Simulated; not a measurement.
# Sr2SbTaO6, r2SCAN: a self-consistent calculation at fixed positions

Program: an electronic-structure code (development build), plane waves with its own PAW datasets. The cell is a known structure type with other elements put in, at an estimated volume. It was generated, and needn't be a real material.

## Input

Lengths are in Å, energies in eV and positions fractional. Keys for the starting density, mixing and convergence are left out.

```yaml
crystal:
  lattice:
    - [0.0, 5.586093, 0.0]
    - [5.586093, 0.0, 0.0]
    - [2.793047, 2.793047, -4.063211]
  atoms:
    - { symbol: Sr, position: [0.258, 0.758, 0.484] }
    - { symbol: Sr, position: [0.758, 0.258, 0.484] }
    - { symbol: Sb, position: [0.001, 0.001, 0.998] }
    - { symbol: Ta, position: [0.496, 0.496, 0.008] }
    - { symbol: O, position: [0.767, 0.767, 0.466] }
    - { symbol: O, position: [0.232, 0.232, 0.536] }
    - { symbol: O, position: [0.263, 0.263, 0.956] }
    - { symbol: O, position: [0.263, 0.781, 0.956] }
    - { symbol: O, position: [0.781, 0.781, 0.956] }
    - { symbol: O, position: [0.781, 0.263, 0.956] }
kpoints:
  mp_grid: { grid: [4, 4, 5], shift: [0.5, 0.5, 0.0] }
magnetization:
  spin_polarized: false
scf:
  occupations: { method: fermi_dirac }
  lower_state_search: "off"
hamiltonian:
  pseudopotentials: { kind: paw }
  xc: r2scan
basis:
  ecutwfc: 500
```

## Result

- Free energy: -26972.3543 eV per cell, -2697.2354 eV per atom (its zero depends on the PAW datasets)
- Energy extrapolated to zero smearing: -26972.2487 eV per cell
- Valence electrons: 84
- k-points at the start of the run: 26
- Spin: not polarised

Electrons near each atom are the smooth valence density's integral over a sphere (radii in Å: Sr 1.40, Sb 1.40, Ta 1.40, O 0.95). The spheres may overlap, only waves up to 11 Å⁻¹ are summed, and the values aren't ionic charges.

| Atom | Electrons |
|---|---|
| Sr 1 | 8.04 |
| Sr 2 | 8.04 |
| Sb 3 | 14.71 |
| Ta 4 | 11.60 |
| O 5 | 5.82 |
| O 6 | 5.86 |
| O 7 | 5.86 |
| O 8 | 5.86 |
| O 9 | 5.86 |
| O 10 | 5.86 |

Long-wave Fourier components of the smooth valence density, as its integral over the cell times exp(-iG·r), in electrons:

| h k l | d, Å | Re | Im |
|---|---|---|---|
| 0 1 0 | 4.603 | 4.39 | -0.49 |
| 0 1 1 | 4.603 | 4.39 | 0.49 |
| 1 0 0 | 4.603 | 4.39 | -0.49 |
| 1 0 1 | 4.603 | 4.39 | 0.49 |
| 0 0 1 | 4.063 | 16.7 | 4.23 |
| 1 1 1 | 3.950 | 17.3 | 0.00 |
| 1 -1 0 | 3.950 | 17.3 | 0.00 |
| 1 1 0 | 2.832 | 14.5 | -0.68 |
| 1 1 2 | 2.832 | 14.5 | 0.68 |
| 1 -1 1 | 2.832 | 14.5 | 0.68 |
| 1 -1 -1 | 2.832 | 14.5 | -0.68 |
| 0 2 1 | 2.793 | 14.2 | 0.00 |
| 2 0 1 | 2.793 | 14.2 | 0.00 |
| 0 1 -1 | 2.437 | 0.64 | -0.87 |

This state isn't known to be the ground state.
